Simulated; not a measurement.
# Gd7F6, PBE: a self-consistent calculation at fixed positions

Program: an electronic-structure code (development build), plane waves with its own PAW datasets. The system is an isolated atom, molecule or cluster in a periodic box.

## Input

Lengths are in Å, energies in eV and positions fractional. Keys for the starting density, mixing and convergence are left out.

```yaml
crystal:
  lattice:
    - [15.680919, 0.0, 0.0]
    - [0.0, 15.680919, 0.0]
    - [0.0, 0.0, 15.680919]
  atoms:
    - { symbol: Gd, position: [0.5, 0.5, 0.5] }
    - { symbol: Gd, position: [0.741902301, 0.5, 0.5] }
    - { symbol: Gd, position: [0.379048849, 0.709493279, 0.5] }
    - { symbol: Gd, position: [0.620951151, 0.290506721, 0.5] }
    - { symbol: Gd, position: [0.258097699, 0.5, 0.5] }
    - { symbol: Gd, position: [0.620951151, 0.709493279, 0.5] }
    - { symbol: F, position: [0.620951151, 0.569831054, 0.588057893] }
    - { symbol: F, position: [0.379048849, 0.430168946, 0.411942107] }
    - { symbol: F, position: [0.5, 0.639662224, 0.411942107] }
    - { symbol: Gd, position: [0.379048849, 0.290506721, 0.5] }
    - { symbol: F, position: [0.379048849, 0.569831054, 0.588057893] }
    - { symbol: F, position: [0.620951151, 0.430168946, 0.411942107] }
    - { symbol: F, position: [0.5, 0.360337776, 0.588057893] }
kpoints:
  mp_grid: { grid: [1, 1, 1], shift: [0.0, 0.0, 0.0] }
magnetization:
  spin_polarized: false
scf:
  occupations: { method: fermi_dirac }
  lower_state_search: "off"
hamiltonian:
  pseudopotentials: { kind: paw }
  xc: pbe
basis:
  ecutwfc: 420
```

## Result

- Free energy: -70130.8730 eV per cell, -5394.6825 eV per atom (its zero depends on the PAW datasets)
- Energy extrapolated to zero smearing: -70127.5666 eV per cell
- Valence electrons: 168
- k-points at the start of the run: 1
- Spin: not polarised

Electrons near each atom are the smooth valence density's integral over a sphere (radii in Å: Gd 1.40, F 0.96). The spheres may overlap, only waves up to 11 Å⁻¹ are summed, and the values aren't ionic charges.

| Atom | Electrons |
|---|---|
| Gd 1 | 15.77 |
| Gd 2 | 15.77 |
| Gd 3 | 15.77 |
| Gd 4 | 15.77 |
| Gd 5 | 15.77 |
| Gd 6 | 15.77 |
| F 7 | 6.65 |
| F 8 | 6.65 |
| F 9 | 6.65 |
| Gd 10 | 15.77 |
| F 11 | 6.65 |
| F 12 | 6.65 |
| F 13 | 6.65 |

Long-wave Fourier components of the smooth valence density, as its integral over the cell times exp(-iG·r), in electrons:

| h k l | d, Å | Re | Im |
|---|---|---|---|
| 0 0 1 | 15.681 | -158 | 0.00 |
| 0 1 0 | 15.681 | -104 | 0.00 |
| 1 0 0 | 15.681 | -104 | 0.00 |
| 0 1 1 | 11.088 | 96.6 | 0.00 |
| 0 1 -1 | 11.088 | 97.7 | 0.00 |
| 1 0 1 | 11.088 | 97.0 | 0.00 |
| 1 0 -1 | 11.088 | 97.0 | 0.00 |
| 1 1 0 | 11.088 | 58.4 | 0.00 |
| 1 -1 0 | 11.088 | 58.4 | 0.00 |
| 1 1 1 | 9.053 | -54.3 | 0.00 |
| 1 1 -1 | 9.053 | -52.3 | 0.00 |
| 1 -1 1 | 9.053 | -52.3 | 0.00 |
| 1 -1 -1 | 9.053 | -54.3 | 0.00 |
| 0 0 2 | 7.840 | 132 | 0.00 |

This state isn't known to be the ground state.
